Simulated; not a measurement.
# Cu3I, PBE0: a self-consistent calculation at fixed positions

Program: an electronic-structure code (development build), plane waves with its own PAW datasets. The cell is a known structure type with other elements put in, at an estimated volume. It was generated, and needn't be a real material.

## Input

Lengths are in Å, energies in eV and positions fractional. Keys for the starting density, mixing and convergence are left out.

```yaml
crystal:
  lattice:
    - [4.270071, 0.0, 0.0]
    - [0.0, 4.270071, 0.0]
    - [0.0, 0.0, 4.270071]
  atoms:
    - { symbol: Cu, position: [0.0, 0.5, 0.5] }
    - { symbol: Cu, position: [0.5, 0.0, 0.5] }
    - { symbol: Cu, position: [0.5, 0.5, 0.0] }
    - { symbol: I, position: [0.0, 0.0, 0.0] }
kpoints:
  mp_grid: { grid: [3, 3, 3], shift: [0, 0, 0] }
magnetization:
  spin_polarized: false
scf:
  occupations: { method: cold, width: 0.0161 }
hamiltonian:
  pseudopotentials: { kind: paw }
  xc: pbe0
basis:
  ecutwfc: 420
```

## Result

The hybrid ran on the mesh above. Its free energy and density were then corrected to a 4×4×4 mesh, by adding the change that a PBE run showed between the two meshes.

- Free energy: -27387.5287 eV per cell, -6846.8822 eV per atom (its zero depends on the PAW datasets)
- Valence electrons: 74
- k-points at the start of the run: 4
- Spin: not polarised

Electrons near each atom are the smooth valence density's integral over a sphere (radii in Å: Cu 1.40, I 1.40). The spheres may overlap, only waves up to 11 Å⁻¹ are summed, and the values aren't ionic charges.

| Atom | Electrons |
|---|---|
| Cu 1 | 18.07 |
| Cu 2 | 18.07 |
| Cu 3 | 18.07 |
| I 4 | 14.94 |

Long-wave Fourier components of the smooth valence density, as its integral over the cell times exp(-iG·r), in electrons:

| h k l | d, Å | Re | Im |
|---|---|---|---|
| 0 0 1 | 4.270 | -3.77 | 0.00 |
| 0 1 0 | 4.270 | -3.77 | 0.00 |
| 1 0 0 | 4.270 | -3.77 | 0.00 |
| 0 1 1 | 3.019 | -4.48 | 0.00 |
| 0 1 -1 | 3.019 | -4.48 | 0.00 |
| 1 0 1 | 3.019 | -4.48 | 0.00 |
| 1 0 -1 | 3.019 | -4.48 | 0.00 |
| 1 1 0 | 3.019 | -4.48 | 0.00 |
| 1 -1 0 | 3.019 | -4.48 | 0.00 |
| 1 1 1 | 2.465 | 48.0 | 0.00 |
| 1 1 -1 | 2.465 | 48.0 | 0.00 |
| 1 -1 1 | 2.465 | 48.0 | 0.00 |
| 1 -1 -1 | 2.465 | 48.0 | 0.00 |
| 0 0 2 | 2.135 | 43.2 | 0.00 |

This state isn't known to be the ground state.
